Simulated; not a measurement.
# Ti2Ag4Te6, PBE: a self-consistent calculation at fixed positions

Program: an electronic-structure code (development build), plane waves with its own PAW datasets. The cell is a known structure type with other elements put in, at an estimated volume. It was generated, and needn't be a real material.

## Input

Lengths are in Å, energies in eV and positions fractional. Keys for the starting density, mixing and convergence are left out.

```yaml
crystal:
  lattice:
    - [0.0, 4.096214, 0.0]
    - [10.205089, -2.048107, 0.0]
    - [0.745702, 0.0, -7.265565]
  atoms:
    - { symbol: Ti, position: [0.35328, 0.70656, 0.0604] }
    - { symbol: Ti, position: [0.64672, 0.29344, 0.9396] }
    - { symbol: Ag, position: [0.28715, 0.5743, 0.4291] }
    - { symbol: Ag, position: [0.71285, 0.4257, 0.5709] }
    - { symbol: Te, position: [0.24744, 0.49488, 0.79081] }
    - { symbol: Te, position: [0.75256, 0.50512, 0.20919] }
    - { symbol: Ag, position: [0.04457, 0.08914, 0.8456] }
    - { symbol: Ag, position: [0.95543, 0.91086, 0.1544] }
    - { symbol: Te, position: [0.41811, 0.83622, 0.36949] }
    - { symbol: Te, position: [0.58189, 0.16378, 0.63051] }
    - { symbol: Te, position: [0.08826, 0.17652, 0.17152] }
    - { symbol: Te, position: [0.91174, 0.82348, 0.82848] }
kpoints:
  mp_grid: { grid: [5, 2, 3], shift: [0.0, 0.0, 0.0] }
magnetization:
  spin_polarized: false
scf:
  occupations: { method: fermi_dirac }
  lower_state_search: "off"
hamiltonian:
  pseudopotentials: { kind: paw }
  xc: pbe
basis:
  ecutwfc: 420
```

## Result

- Free energy: -77244.5787 eV per cell, -6437.0482 eV per atom (its zero depends on the PAW datasets)
- Energy extrapolated to zero smearing: -77244.5347 eV per cell
- Valence electrons: 196
- k-points at the start of the run: 16
- Spin: not polarised

Electrons near each atom are the smooth valence density's integral over a sphere (radii in Å: Ti 1.40, Ag 1.40, Te 1.40). The spheres may overlap, only waves up to 11 Å⁻¹ are summed, and the values aren't ionic charges.

| Atom | Electrons |
|---|---|
| Ti 1 | 10.70 |
| Ti 2 | 10.70 |
| Ag 3 | 18.32 |
| Ag 4 | 18.32 |
| Te 5 | 14.19 |
| Te 6 | 14.19 |
| Ag 7 | 18.31 |
| Ag 8 | 18.31 |
| Te 9 | 14.22 |
| Te 10 | 14.22 |
| Te 11 | 14.19 |
| Te 12 | 14.19 |

Long-wave Fourier components of the smooth valence density, as its integral over the cell times exp(-iG·r), in electrons:

| h k l | d, Å | Re | Im |
|---|---|---|---|
| 0 1 0 | 10.152 | -8.89 | 0.00 |
| 0 0 1 | 7.266 | 9.44 | 0.00 |
| 0 1 1 | 6.216 | 53.1 | 0.00 |
| 0 1 -1 | 5.642 | 2.45 | 0.00 |
| 0 2 0 | 5.076 | 14.8 | 0.00 |
| 0 2 1 | 4.376 | -10.7 | 0.00 |
| 1 0 0 | 4.015 | 11.0 | 0.00 |
| 1 -1 0 | 4.015 | 11.0 | 0.00 |
| 0 2 -1 | 3.975 | -21.6 | 0.00 |
| 0 0 2 | 3.633 | -12.9 | 0.00 |
| 1 0 1 | 3.545 | 26.2 | 0.00 |
| 1 -1 -1 | 3.545 | 26.2 | 0.00 |
| 0 1 2 | 3.537 | -33.9 | 0.00 |
| 1 1 0 | 3.504 | 48.0 | 0.00 |

This state isn't known to be the ground state.
